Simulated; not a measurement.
# Ti2O4, B3LYP: a self-consistent calculation at fixed positions

Program: an electronic-structure code (development build), plane waves with its own PAW datasets. The cell is strained, with displaced atoms. It was generated, and needn't be a real material.

## Input

Lengths are in Å, energies in eV and positions fractional. Keys for the starting density, mixing and convergence are left out.

```yaml
crystal:
  lattice:
    - [-1.92968323, 1.93340973, 4.84128196]
    - [1.93047506, -1.91562552, 4.83452789]
    - [1.92848105, 1.91442335, -4.83421316]
  atoms:
    - { symbol: Ti, position: [0.99313853, 0.98473995, 0.97776987], spin: 1.0 }
    - { symbol: Ti, position: [0.77921167, 0.26346599, 0.54705897], spin: 1.0 }
    - { symbol: O, position: [0.17592744, 0.19660697, 0.99848896] }
    - { symbol: O, position: [0.91941727, 0.46099297, 0.52360384] }
    - { symbol: O, position: [0.58829097, 0.05603562, 0.4979695] }
    - { symbol: O, position: [0.80589848, 0.81066732, 0.97174494] }
kpoints:
  mp_grid: { grid: [3, 3, 4], shift: [0, 0, 0] }
magnetization:
  spin_polarized: true
scf:
  occupations: { method: fermi_dirac }
hamiltonian:
  pseudopotentials: { kind: paw }
  xc: b3lyp
basis:
  ecutwfc: 420
```

## Result

The hybrid ran on the mesh above. Its free energy and density were then corrected to a 5×5×7 mesh, by adding the change that a BLYP run showed between the two meshes.

- Free energy: -7293.8129 eV per cell, -1215.6355 eV per atom (its zero depends on the PAW datasets)
- Valence electrons: 48
- k-points at the start of the run: 19
- Spin: collinear, with every site's spin moment under 0.01 μB

Electrons near each atom are the smooth valence density's integral over a sphere (radii in Å: Ti 1.40, O 0.95). The spheres may overlap, only waves up to 11 Å⁻¹ are summed, and the values aren't ionic charges.

| Atom | Electrons |
|---|---|
| Ti 1 | 12.44 |
| Ti 2 | 12.75 |
| O 3 | 5.88 |
| O 4 | 5.90 |
| O 5 | 5.92 |
| O 6 | 5.89 |

Long-wave Fourier components of the smooth valence density, as its integral over the cell times exp(-iG·r), in electrons:

| h k l | d, Å | Re | Im |
|---|---|---|---|
| 1 1 -1 | 4.838 | -0.51 | 0.11 |
| 0 1 0 | 3.585 | 10.6 | -10.2 |
| 1 0 -1 | 3.584 | 13.8 | -14.7 |
| 1 0 0 | 3.580 | 13.5 | 13.5 |
| 0 1 -1 | 3.571 | 10.5 | 10.6 |
| 1 -1 0 | 2.726 | 0.21 | 0.77 |
| 0 0 1 | 2.724 | 0.20 | 4.23 |
| 2 1 -1 | 2.476 | -2.17 | 2.15 |
| 1 2 -1 | 2.475 | -1.54 | -0.18 |
| 2 1 -2 | 2.474 | -2.26 | -1.78 |
| 1 2 -2 | 2.467 | -0.07 | 2.82 |
| 2 2 -2 | 2.419 | 8.80 | 0.48 |
| 2 0 -1 | 2.377 | 3.84 | -0.90 |
| 1 1 0 | 2.376 | 0.88 | -0.52 |

This state isn't known to be the ground state. A hybrid can settle in a wrong state on a partly filled d or f shell, so these values are doubtful.
